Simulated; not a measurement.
# Bi2Sn2Sb2, r2SCAN: a self-consistent calculation at fixed positions

Program: an electronic-structure code (development build), plane waves with its own PAW datasets. The cell is a known structure type with other elements put in, then strained and with its atoms displaced. It was generated, and needn't be a real material.

## Input

Lengths are in Å, energies in eV and positions fractional. Keys for the starting density, mixing and convergence are left out.

```yaml
crystal:
  lattice:
    - [2.18352, 3.70208, -0.024163]
    - [-2.058027, 3.629626, -0.032314]
    - [0.024622, -0.098503, 12.383993]
  atoms:
    - { symbol: Bi, position: [0.294534, 0.274434, 0.694006] }
    - { symbol: Bi, position: [0.686052, 0.650083, 0.234079] }
    - { symbol: Sn, position: [0.051194, 0.979217, 0.003283] }
    - { symbol: Sn, position: [0.01556, 0.024917, 0.490908] }
    - { symbol: Sb, position: [0.39188, 0.284342, 0.354296] }
    - { symbol: Sb, position: [0.711395, 0.588717, 0.895107] }
kpoints:
  mp_grid: { grid: [5, 5, 2], shift: [0.0, 0.0, 0.0] }
magnetization:
  spin_polarized: false
scf:
  occupations: { method: gaussian, width: 0.1099 }
  lower_state_search: "off"
hamiltonian:
  pseudopotentials: { kind: paw }
  xc: r2scan
basis:
  ecutwfc: 500
```

## Result

- Free energy: -49895.3669 eV per cell, -8315.8945 eV per atom (its zero depends on the PAW datasets)
- Energy extrapolated to zero smearing: -49895.3571 eV per cell
- Valence electrons: 88
- k-points at the start of the run: 26
- Spin: not polarised

Electrons near each atom are the smooth valence density's integral over a sphere (radii in Å: Bi 1.40, Sn 1.40, Sb 1.40). The spheres may overlap, only waves up to 11 Å⁻¹ are summed, and the values aren't ionic charges.

| Atom | Electrons |
|---|---|
| Bi 1 | 12.67 |
| Bi 2 | 12.90 |
| Sn 3 | 12.28 |
| Sn 4 | 12.15 |
| Sb 5 | 13.27 |
| Sb 6 | 13.18 |

Long-wave Fourier components of the smooth valence density, as its integral over the cell times exp(-iG·r), in electrons:

| h k l | d, Å | Re | Im |
|---|---|---|---|
| 0 0 1 | 12.383 | -0.86 | -4.42 |
| 0 0 2 | 6.191 | 1.91 | 15.2 |
| 0 0 3 | 4.128 | 11.9 | 8.30 |
| 1 0 0 | 3.725 | 1.62 | -0.77 |
| 1 1 0 | 3.664 | -2.82 | -8.91 |
| 0 1 0 | 3.616 | 0.77 | -6.42 |
| 1 0 -1 | 3.572 | -2.69 | 8.32 |
| 1 0 1 | 3.563 | 8.69 | 18.8 |
| 1 1 -1 | 3.529 | 1.55 | -12.4 |
| 1 1 1 | 3.498 | 4.15 | -16.6 |
| 0 1 -1 | 3.482 | -10.2 | 16.7 |
| 0 1 1 | 3.461 | -0.60 | 16.3 |
| 1 0 -2 | 3.198 | 29.7 | 5.20 |
| 1 0 2 | 3.186 | 16.0 | -7.64 |

This state isn't known to be the ground state.
